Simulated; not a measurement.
# N2Yb2Bi, PBE: a self-consistent calculation at fixed positions

Program: an electronic-structure code (development build), plane waves with its own PAW datasets. The cell is a known structure type with other elements put in, at an estimated volume. It was generated, and needn't be a real material.

## Input

Lengths are in Å, energies in eV and positions fractional. Keys for the starting density, mixing and convergence are left out.

```yaml
crystal:
  lattice:
    - [0.0, 3.914587, 0.0]
    - [3.914587, 0.0, 0.0]
    - [1.957294, 1.957294, -6.250667]
  atoms:
    - { symbol: "N", position: [0.25, 0.75, 0.5] }
    - { symbol: "N", position: [0.75, 0.25, 0.5] }
    - { symbol: Yb, position: [0.344, 0.344, 0.312] }
    - { symbol: Yb, position: [0.656, 0.656, 0.688] }
    - { symbol: Bi, position: [0.0, 0.0, 0.0] }
kpoints:
  mp_grid: { grid: [5, 5, 3], shift: [0.5, 0.5, 0.5] }
magnetization:
  spin_polarized: false
scf:
  occupations: { method: fermi_dirac }
  lower_state_search: "off"
hamiltonian:
  pseudopotentials: { kind: paw }
  xc: pbe
basis:
  ecutwfc: 420
```

## Result

- Free energy: -40756.5495 eV per cell, -8151.3099 eV per atom (its zero depends on the PAW datasets)
- Energy extrapolated to zero smearing: -40756.4266 eV per cell
- Valence electrons: 73
- k-points at the start of the run: 24
- Spin: not polarised

Electrons near each atom are the smooth valence density's integral over a sphere (radii in Å: N 1.02, Yb 1.40, Bi 1.40). The spheres may overlap, only waves up to 11 Å⁻¹ are summed, and the values aren't ionic charges.

| Atom | Electrons |
|---|---|
| N 1 | 4.71 |
| N 2 | 4.71 |
| Yb 3 | 22.23 |
| Yb 4 | 22.23 |
| Bi 5 | 12.82 |

Long-wave Fourier components of the smooth valence density, as its integral over the cell times exp(-iG·r), in electrons:

| h k l | d, Å | Re | Im |
|---|---|---|---|
| 0 0 1 | 6.251 | -13.1 | 0.00 |
| 0 1 0 | 3.736 | -10.8 | 0.00 |
| 0 1 1 | 3.736 | -10.8 | 0.00 |
| 1 0 0 | 3.736 | -10.8 | 0.00 |
| 1 0 1 | 3.736 | -10.8 | 0.00 |
| 0 0 2 | 3.125 | -8.57 | 0.00 |
| 0 1 2 | 2.853 | 38.6 | 0.00 |
| 0 1 -1 | 2.853 | 38.6 | 0.00 |
| 1 0 2 | 2.853 | 38.6 | 0.00 |
| 1 0 -1 | 2.853 | 38.6 | 0.00 |
| 1 1 1 | 2.768 | 31.8 | 0.00 |
| 1 -1 0 | 2.768 | 31.8 | 0.00 |
| 1 1 0 | 2.531 | 1.06 | 0.00 |
| 1 1 2 | 2.531 | 1.07 | 0.00 |

This state isn't known to be the ground state.
